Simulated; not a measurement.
# S2ErK, r2SCAN +U: a self-consistent calculation at fixed positions

Program: an electronic-structure code (development build), plane waves with its own PAW datasets. The cell is a known structure type with other elements put in, at an estimated volume. It was generated, and needn't be a real material.

## Input

Lengths are in Å, energies in eV and positions fractional. Keys for the starting density, mixing and convergence are left out.

```yaml
crystal:
  lattice:
    - [4.012498, 0.0, 0.0]
    - [-2.006249, 3.474929, 0.0]
    - [0.0, -2.316616, 7.590789]
  atoms:
    - { symbol: S, position: [0.2322, 0.4644, 0.6966] }
    - { symbol: S, position: [0.7678, 0.5356, 0.3034] }
    - { symbol: Er, position: [0.5, 0.0, 0.5] }
    - { symbol: K, position: [0.0, 0.0, 0.0] }
kpoints:
  mp_grid: { grid: [5, 5, 3], shift: [0.0, 0.0, 0.0] }
magnetization:
  spin_polarized: false
scf:
  occupations: { method: methfessel_paxton, width: 0.0117 }
hamiltonian:
  pseudopotentials: { kind: paw }
  xc: r2scan
  hubbard: { projectors: atomic, sites: [{ species: Er, l: f, u_eff: 4.87 }] }
basis:
  ecutwfc: 500
```

## Result

- Free energy: -15456.9837 eV per cell, -3864.2459 eV per atom (its zero depends on the PAW datasets)
- Energy extrapolated to zero smearing: -15456.9837 eV per cell
- Valence electrons: 43
- k-points at the start of the run: 24
- Spin: not polarised

Electrons near each atom are the smooth valence density's integral over a sphere (radii in Å: S 1.32, Er 1.40, K 1.40). The spheres may overlap, only waves up to 11 Å⁻¹ are summed, and the values aren't ionic charges.

| Atom | Electrons |
|---|---|
| S 1 | 5.36 |
| S 2 | 5.36 |
| Er 3 | 19.91 |
| K 4 | 7.84 |

Eigenvalues of the Hubbard occupation matrices (for one spin):

- Er 3 4f: 0.01 0.74 1.00 1.00 1.00 1.00 1.00

Long-wave Fourier components of the smooth valence density, as its integral over the cell times exp(-iG·r), in electrons:

| h k l | d, Å | Re | Im |
|---|---|---|---|
| 0 0 1 | 7.591 | -15.8 | 0.00 |
| 0 0 2 | 3.795 | 16.6 | 0.00 |
| 0 1 -1 | 3.435 | -9.26 | 0.00 |
| 1 0 0 | 3.435 | -9.26 | 0.00 |
| 1 -1 0 | 3.435 | -9.26 | 0.00 |
| 0 1 0 | 3.324 | 14.8 | 0.00 |
| 1 0 -1 | 3.324 | 14.8 | 0.00 |
| 1 -1 1 | 3.324 | 14.8 | 0.00 |
| 0 1 -2 | 2.966 | 24.1 | 0.00 |
| 1 0 1 | 2.966 | 24.1 | 0.00 |
| 1 -1 -1 | 2.966 | 24.1 | 0.00 |
| 0 1 1 | 2.763 | -6.63 | 0.00 |
| 1 0 -2 | 2.763 | -6.64 | 0.00 |
| 1 -1 2 | 2.763 | -6.64 | 0.00 |

This state isn't known to be the ground state.
